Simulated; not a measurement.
# Cr6Os2, a composed functional +U: a self-consistent calculation at fixed positions

Program: an electronic-structure code (development build), plane waves with its own PAW datasets. The cell is strained, with displaced atoms. It was generated, and needn't be a real material.

## Input

Lengths are in Å, energies in eV and positions fractional. Keys for the starting density, mixing and convergence are left out.

```yaml
crystal:
  lattice:
    - [4.765805, -0.008312, 0.013636]
    - [-0.008312, 4.806653, -0.03257]
    - [0.013636, -0.03257, 4.751913]
  atoms:
    - { symbol: Cr, position: [0.232934, 0.013992, 0.502654], spin: 3.0 }
    - { symbol: Cr, position: [0.495016, 0.742922, 0.996048], spin: 3.0 }
    - { symbol: Cr, position: [0.733498, 0.984354, 0.505016], spin: 3.0 }
    - { symbol: Cr, position: [0.536015, 0.256445, 0.976664], spin: 3.0 }
    - { symbol: Cr, position: [0.014126, 0.502537, 0.762613], spin: 3.0 }
    - { symbol: Cr, position: [0.980753, 0.492631, 0.236746], spin: 3.0 }
    - { symbol: Os, position: [0.003345, 0.984758, 0.024109], spin: 2.0 }
    - { symbol: Os, position: [0.484556, 0.505008, 0.517548], spin: 2.0 }
kpoints:
  mp_grid: { grid: [4, 4, 4], shift: [0.0, 0.5, 0.5] }
magnetization:
  spin_polarized: true
scf:
  occupations: { method: fermi_dirac }
hamiltonian:
  pseudopotentials: { kind: paw }
  xc: { exchange: rpw86, correlation: pbe }
  hubbard:
    projectors: all-electron-ortho-atomic
    sites:
      - { species: Cr, l: d, u_eff: 6.77 }
      - { species: Os, l: d, u_eff: 2.4 }
basis:
  ecutwfc: 420
```

## Result

- Free energy: -43293.6172 eV per cell, -5411.7021 eV per atom (its zero depends on the PAW datasets)
- Energy extrapolated to zero smearing: -43293.5480 eV per cell
- Valence electrons: 116
- k-points at the start of the run: 32
- Spin: collinear
- Total spin moment of the cell: about 6.7 μB

Electrons near each atom are the smooth valence density's integral over a sphere (radii in Å: Cr 1.40, Os 1.40). The spheres may overlap, only waves up to 11 Å⁻¹ are summed, and the values aren't ionic charges. The spin moments are the program's own, from other spheres that don't overlap.

| Atom | Electrons | Spin moment, μB |
|---|---|---|
| Cr 1 | 13.68 | 3.61 |
| Cr 2 | 13.70 | 3.65 |
| Cr 3 | 13.68 | -3.65 |
| Cr 4 | 13.68 | 3.67 |
| Cr 5 | 13.76 | -3.53 |
| Cr 6 | 13.71 | 3.51 |
| Os 7 | 15.20 | -0.91 |
| Os 8 | 15.20 | -0.84 |

Long-wave Fourier components of the smooth valence density, as its integral over the cell times exp(-iG·r), in electrons:

| h k l | d, Å | Re | Im |
|---|---|---|---|
| 0 1 0 | 4.806 | -1.12 | 1.39 |
| 1 0 0 | 4.766 | 0.34 | 1.17 |
| 0 0 1 | 4.752 | 1.65 | 2.07 |
| 0 1 -1 | 3.402 | -3.15 | 2.94 |
| 1 -1 0 | 3.390 | 0.24 | 0.49 |
| 1 1 0 | 3.378 | 1.92 | 0.31 |
| 1 0 1 | 3.374 | 3.74 | -1.63 |
| 0 1 1 | 3.356 | -1.83 | -1.68 |
| 1 0 -1 | 3.355 | 0.23 | 7.06 |
| 1 -1 1 | 2.778 | -5.38 | -2.57 |
| 1 1 -1 | 2.761 | 6.68 | -0.07 |
| 1 1 1 | 2.746 | -0.41 | -0.30 |
| 1 -1 -1 | 2.742 | -4.03 | -1.39 |
| 0 2 0 | 2.403 | 29.5 | 1.49 |

This state isn't known to be the ground state.
